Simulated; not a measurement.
# AgIn, PBE: a self-consistent calculation at fixed positions

Program: an electronic-structure code (development build), plane waves with its own PAW datasets. The cell is a known structure type with other elements put in, then strained and with its atoms displaced. It was generated, and needn't be a real material.

## Input

Lengths are in Å, energies in eV and positions fractional. Keys for the starting density, mixing and convergence are left out.

```yaml
crystal:
  lattice:
    - [3.391358, 0.006287, 0.044063]
    - [0.006287, 3.346358, 0.002262]
    - [0.044063, 0.002262, 3.410135]
  atoms:
    - { symbol: Ag, position: [0.968929, 0.093212, 0.013958] }
    - { symbol: In, position: [0.398997, 0.503909, 0.553754] }
kpoints:
  mp_grid: { grid: [5, 5, 5], shift: [0.0, 0.0, 0.5] }
magnetization:
  spin_polarized: false
scf:
  occupations: { method: fermi_dirac }
  lower_state_search: "off"
hamiltonian:
  pseudopotentials: { kind: paw }
  xc: pbe
basis:
  ecutwfc: 420
```

## Result

- Free energy: -13187.9004 eV per cell, -6593.9502 eV per atom (its zero depends on the PAW datasets)
- Energy extrapolated to zero smearing: -13187.8858 eV per cell
- Valence electrons: 32
- k-points at the start of the run: 63
- Spin: not polarised

Electrons near each atom are the smooth valence density's integral over a sphere (radii in Å: Ag 1.40, In 1.40). The spheres may overlap, only waves up to 11 Å⁻¹ are summed, and the values aren't ionic charges.

| Atom | Electrons |
|---|---|
| Ag 1 | 18.18 |
| In 2 | 11.58 |

Long-wave Fourier components of the smooth valence density, as its integral over the cell times exp(-iG·r), in electrons:

| h k l | d, Å | Re | Im |
|---|---|---|---|
| 0 0 1 | 3.409 | 5.78 | 1.59 |
| 1 0 0 | 3.390 | 6.71 | -2.31 |
| 0 1 0 | 3.346 | 3.04 | -7.32 |
| 1 0 1 | 2.436 | 16.3 | 2.91 |
| 0 1 1 | 2.390 | 13.6 | -8.55 |
| 0 1 -1 | 2.387 | 14.7 | -3.11 |
| 1 1 0 | 2.386 | 14.4 | -0.55 |
| 1 -1 0 | 2.377 | 12.0 | 10.9 |
| 1 0 -1 | 2.373 | 13.2 | 7.71 |
| 1 1 1 | 1.973 | 2.79 | -5.02 |
| 1 -1 1 | 1.966 | 1.88 | 3.75 |
| 1 1 -1 | 1.938 | 4.98 | -6.06 |
| 1 -1 -1 | 1.934 | 2.70 | 2.29 |
| 0 0 2 | 1.705 | 9.27 | -3.43 |

This state isn't known to be the ground state.
